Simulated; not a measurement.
# Pb2Te, r2SCAN: a self-consistent calculation at fixed positions

Program: an electronic-structure code (development build), plane waves with its own PAW datasets. The cell is a crystal's, with a point defect. It was generated, and needn't be a real material.

## Input

Lengths are in Å, energies in eV and positions fractional. Keys for the starting density, mixing and convergence are left out.

```yaml
crystal:
  lattice:
    - [-6.511087, 3.230946, 3.281885]
    - [3.257611, 0.036324, 3.249696]
    - [3.272516, 3.243473, 0.021418]
  atoms:
    - { symbol: Pb, position: [0.017398, 0.027258, 0.925878] }
    - { symbol: Pb, position: [0.542518, 0.582334, 0.562881] }
    - { symbol: Te, position: [0.718081, 0.296886, 0.193277] }
kpoints:
  mp_grid: { grid: [3, 5, 5], shift: [0.0, 0.0, 0.5] }
magnetization:
  spin_polarized: false
scf:
  occupations: { method: fermi_dirac }
  lower_state_search: "off"
hamiltonian:
  pseudopotentials: { kind: paw }
  xc: r2scan
basis:
  ecutwfc: 500
```

## Result

- Free energy: -30835.2130 eV per cell, -10278.4043 eV per atom (its zero depends on the PAW datasets)
- Energy extrapolated to zero smearing: -30835.1772 eV per cell
- Valence electrons: 44
- k-points at the start of the run: 38
- Spin: not polarised

Electrons near each atom are the smooth valence density's integral over a sphere (radii in Å: Pb 1.40, Te 1.40). The spheres may overlap, only waves up to 11 Å⁻¹ are summed, and the values aren't ionic charges.

| Atom | Electrons |
|---|---|
| Pb 1 | 11.80 |
| Pb 2 | 12.02 |
| Te 3 | 14.19 |

Long-wave Fourier components of the smooth valence density, as its integral over the cell times exp(-iG·r), in electrons:

| h k l | d, Å | Re | Im |
|---|---|---|---|
| 1 0 0 | 7.523 | -2.51 | 16.1 |
| 1 -1 -1 | 3.939 | 2.61 | -20.6 |
| 0 1 0 | 3.900 | -2.31 | -7.88 |
| 0 0 1 | 3.895 | 3.64 | -2.97 |
| 0 1 1 | 3.776 | 3.10 | -5.25 |
| 2 0 0 | 3.762 | 6.38 | -10.9 |
| 1 0 -1 | 3.743 | 5.56 | -2.03 |
| 1 -1 0 | 3.720 | 7.94 | -2.45 |
| 2 -1 -1 | 3.260 | 24.0 | 2.46 |
| 1 1 0 | 3.252 | 23.5 | -8.82 |
| 1 0 1 | 3.231 | 22.4 | 3.27 |
| 1 1 1 | 2.999 | 6.86 | -0.78 |
| 2 0 -1 | 2.986 | -1.22 | -12.9 |
| 2 -1 0 | 2.960 | 5.92 | -7.33 |

This state isn't known to be the ground state.
